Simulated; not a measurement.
# Os8Gd4, a composed functional: a self-consistent calculation at fixed positions

Program: an electronic-structure code (development build), plane waves with its own PAW datasets. The cell matches entry 2310174 of the Crystallography Open Database, at 1.008 times its volume per atom.

## Input

Lengths are in Å, energies in eV and positions fractional. Keys for the starting density, mixing and convergence are left out.

```yaml
crystal:
  lattice:
    - [5.33321811, 0.0, 0.0]
    - [-2.66660905, 4.61870324, 0.0]
    - [0.0, 0.0, 8.86162467]
  atoms:
    - { symbol: Os, position: [0.0, 0.0, 0.0] }
    - { symbol: Os, position: [0.0, 0.0, 0.5] }
    - { symbol: Os, position: [0.833, 0.666, 0.25] }
    - { symbol: Os, position: [0.167, 0.833, 0.75] }
    - { symbol: Os, position: [0.334, 0.167, 0.25] }
    - { symbol: Os, position: [0.167, 0.334, 0.75] }
    - { symbol: Os, position: [0.833, 0.167, 0.25] }
    - { symbol: Os, position: [0.666, 0.833, 0.75] }
    - { symbol: Gd, position: [0.3333, 0.6667, 0.063] }
    - { symbol: Gd, position: [0.6666, 0.3333, 0.563] }
    - { symbol: Gd, position: [0.3333, 0.6667, 0.437] }
    - { symbol: Gd, position: [0.6667, 0.3334, 0.937] }
kpoints:
  mp_grid: { grid: [4, 4, 2], shift: [0.0, 0.0, 0.5] }
magnetization:
  spin_polarized: false
scf:
  occupations: { method: methfessel_paxton, width: 0.0142 }
  lower_state_search: "off"
hamiltonian:
  pseudopotentials: { kind: paw }
  xc: { exchange: { rpbe: 0.89, slater: 0.11 }, correlation: pbe }
basis:
  ecutwfc: 420
```

## Result

- Free energy: -128076.1796 eV per cell, -10673.0150 eV per atom (its zero depends on the PAW datasets)
- Energy extrapolated to zero smearing: -128076.1798 eV per cell
- Valence electrons: 200
- k-points at the start of the run: 10
- Spin: not polarised

Electrons near each atom are the smooth valence density's integral over a sphere (radii in Å: Os 1.40, Gd 1.40). The spheres may overlap, only waves up to 11 Å⁻¹ are summed, and the values aren't ionic charges.

| Atom | Electrons |
|---|---|
| Os 1 | 14.92 |
| Os 2 | 14.92 |
| Os 3 | 14.94 |
| Os 4 | 14.94 |
| Os 5 | 14.94 |
| Os 6 | 14.94 |
| Os 7 | 14.94 |
| Os 8 | 14.94 |
| Gd 9 | 15.99 |
| Gd 10 | 15.99 |
| Gd 11 | 15.99 |
| Gd 12 | 15.99 |

Long-wave Fourier components of the smooth valence density, as its integral over the cell times exp(-iG·r), in electrons:

| h k l | d, Å | Re | Im |
|---|---|---|---|
| 0 1 0 | 4.619 | 9.17 | 0.00 |
| 1 0 0 | 4.619 | 9.17 | 0.00 |
| 1 -1 0 | 4.619 | 9.17 | -0.01 |
| 0 0 2 | 4.431 | -10.2 | 0.00 |
| 1 0 1 | 4.096 | 2.72 | 0.00 |
| 1 0 -1 | 4.096 | -2.71 | 0.01 |
| 0 1 1 | 4.096 | -2.72 | 0.00 |
| 0 1 -1 | 4.096 | 2.71 | 0.01 |
| 1 -1 1 | 4.096 | -2.72 | 0.01 |
| 1 -1 -1 | 4.096 | 2.72 | -0.01 |
| 0 1 2 | 3.197 | -5.69 | 0.00 |
| 0 1 -2 | 3.197 | -5.68 | 0.01 |
| 1 0 2 | 3.197 | -5.69 | 0.00 |
| 1 0 -2 | 3.197 | -5.68 | -0.01 |

This state isn't known to be the ground state.
